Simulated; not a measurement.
# O6Ti2Hg2, a composed functional: a self-consistent calculation at fixed positions

Program: an electronic-structure code (development build), plane waves with its own PAW datasets. The cell is strained, with displaced atoms. It was generated, and needn't be a real material.

## Input

Lengths are in Å, energies in eV and positions fractional. Keys for the starting density, mixing and convergence are left out.

```yaml
crystal:
  lattice:
    - [2.755892, 4.742414, 0.070748]
    - [-2.591458, 4.647478, 0.010683]
    - [-2.595625, 1.557152, 4.356356]
  atoms:
    - { symbol: O, position: [0.679337, 0.100107, 0.745417] }
    - { symbol: O, position: [0.274782, 0.908428, 0.776719] }
    - { symbol: O, position: [0.775935, 0.57207, 0.703921] }
    - { symbol: O, position: [0.764978, 0.084492, 0.237307] }
    - { symbol: O, position: [0.341047, 0.904852, 0.240153] }
    - { symbol: O, position: [0.135424, 0.523102, 0.231917] }
    - { symbol: Ti, position: [0.029781, 0.948087, 0.024665] }
    - { symbol: Ti, position: [0.489107, 0.03422, 0.47538] }
    - { symbol: Hg, position: [0.239836, 0.505115, 0.738231] }
    - { symbol: Hg, position: [0.738684, 0.487061, 0.255387] }
kpoints:
  mp_grid: { grid: [4, 5, 4], shift: [0.0, 0.0, 0.0] }
magnetization:
  spin_polarized: false
scf:
  occupations: { method: gaussian, width: 0.0248 }
  lower_state_search: "off"
hamiltonian:
  pseudopotentials: { kind: paw }
  xc: { exchange: r2scan, correlation: pbesol }
basis:
  ecutwfc: 500
```

## Result

- Free energy: -36123.7964 eV per cell, -3612.3796 eV per atom (its zero depends on the PAW datasets)
- Energy extrapolated to zero smearing: -36123.7964 eV per cell
- Valence electrons: 100
- k-points at the start of the run: 42
- Spin: not polarised

Electrons near each atom are the smooth valence density's integral over a sphere (radii in Å: O 0.95, Ti 1.40, Hg 1.40). The spheres may overlap, only waves up to 11 Å⁻¹ are summed, and the values aren't ionic charges.

| Atom | Electrons |
|---|---|
| O 1 | 5.74 |
| O 2 | 5.78 |
| O 3 | 5.75 |
| O 4 | 5.81 |
| O 5 | 5.79 |
| O 6 | 5.91 |
| Ti 7 | 12.64 |
| Ti 8 | 12.00 |
| Hg 9 | 18.41 |
| Hg 10 | 18.59 |

Long-wave Fourier components of the smooth valence density, as its integral over the cell times exp(-iG·r), in electrons:

| h k l | d, Å | Re | Im |
|---|---|---|---|
| 1 0 0 | 4.478 | -1.39 | -0.60 |
| 1 1 0 | 4.394 | 2.37 | 2.16 |
| 0 0 1 | 4.372 | -1.10 | -2.95 |
| 0 1 1 | 4.306 | 0.96 | 2.37 |
| 1 1 1 | 3.847 | -4.51 | -2.81 |
| 1 0 -1 | 3.778 | -5.12 | -1.84 |
| 0 1 0 | 3.771 | -5.72 | 3.26 |
| 2 1 0 | 2.742 | 25.2 | 6.75 |
| 1 0 1 | 2.728 | 29.2 | -3.77 |
| 1 -1 -1 | 2.672 | 24.0 | -3.41 |
| 1 1 -1 | 2.666 | 30.0 | 2.41 |
| 1 2 1 | 2.659 | 26.9 | 4.25 |
| 0 1 2 | 2.651 | 28.9 | 3.04 |
| 2 1 1 | 2.351 | 10.9 | 0.13 |

This state isn't known to be the ground state.
